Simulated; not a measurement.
# H8Co2Mg4, PBE: a self-consistent calculation at fixed positions

Program: an electronic-structure code (development build), plane waves with its own PAW datasets. The cell is a known structure type with other elements put in, at an estimated volume. It was generated, and needn't be a real material.

## Input

Lengths are in Å, energies in eV and positions fractional. Keys for the starting density, mixing and convergence are left out.

```yaml
crystal:
  lattice:
    - [3.300585, 3.257905, 0.0]
    - [3.300585, -3.257905, 0.0]
    - [0.378002, 0.0, -6.698226]
  atoms:
    - { symbol: H, position: [0.272, 0.272, 0.513] }
    - { symbol: H, position: [0.728, 0.728, 0.487] }
    - { symbol: Co, position: [0.0, 0.0, 0.0] }
    - { symbol: H, position: [0.253, 0.253, 0.881] }
    - { symbol: H, position: [0.747, 0.747, 0.119] }
    - { symbol: H, position: [0.42, 0.42, 0.284] }
    - { symbol: H, position: [0.58, 0.58, 0.716] }
    - { symbol: H, position: [0.223, 0.777, 0.0] }
    - { symbol: H, position: [0.777, 0.223, 0.0] }
    - { symbol: Co, position: [0.5, 0.5, 0.5] }
    - { symbol: Mg, position: [0.57, 0.02, 0.755] }
    - { symbol: Mg, position: [0.98, 0.43, 0.245] }
    - { symbol: Mg, position: [0.43, 0.98, 0.245] }
    - { symbol: Mg, position: [0.02, 0.57, 0.755] }
kpoints:
  mp_grid: { grid: [4, 4, 3], shift: [0.0, 0.0, 0.5] }
magnetization:
  spin_polarized: false
scf:
  occupations: { method: fermi_dirac }
  lower_state_search: "off"
hamiltonian:
  pseudopotentials: { kind: paw }
  xc: pbe
total_charge: 2
basis:
  ecutwfc: 420
```

## Result

- Free energy: -18086.5420 eV per cell, -1291.8959 eV per atom (its zero depends on the PAW datasets)
- Energy extrapolated to zero smearing: -18086.4725 eV per cell
- Valence electrons: 80
- k-points at the start of the run: 17
- Spin: not polarised

Electrons near each atom are the smooth valence density's integral over a sphere (radii in Å: H 0.66, Co 1.39, Mg 1.40). The spheres may overlap, only waves up to 11 Å⁻¹ are summed, and the values aren't ionic charges.

| Atom | Electrons |
|---|---|
| H 1 | 0.68 |
| H 2 | 0.68 |
| Co 3 | 17.11 |
| H 4 | 0.63 |
| H 5 | 0.63 |
| H 6 | 0.67 |
| H 7 | 0.67 |
| H 8 | 0.73 |
| H 9 | 0.73 |
| Co 10 | 17.17 |
| Mg 11 | 8.77 |
| Mg 12 | 8.77 |
| Mg 13 | 8.77 |
| Mg 14 | 8.77 |

Long-wave Fourier components of the smooth valence density, as its integral over the cell times exp(-iG·r), in electrons:

| h k l | d, Å | Re | Im |
|---|---|---|---|
| 0 0 1 | 6.698 | 2.19 | 0.00 |
| 0 1 0 | 4.634 | -0.07 | 0.00 |
| 1 0 0 | 4.634 | -0.07 | 0.00 |
| 0 1 1 | 3.883 | 24.9 | 0.00 |
| 1 0 1 | 3.883 | 24.9 | 0.00 |
| 0 1 -1 | 3.742 | 32.7 | 0.00 |
| 1 0 -1 | 3.742 | 32.7 | 0.00 |
| 0 0 2 | 3.349 | -1.10 | 0.00 |
| 1 1 0 | 3.295 | 0.91 | 0.00 |
| 1 -1 0 | 3.258 | 1.49 | 0.00 |
| 1 1 1 | 3.025 | -13.2 | 0.00 |
| 1 -1 1 | 2.930 | -2.84 | 0.00 |
| 1 -1 -1 | 2.930 | -2.84 | 0.00 |
| 1 1 -1 | 2.893 | 14.6 | 0.00 |

This state isn't known to be the ground state.
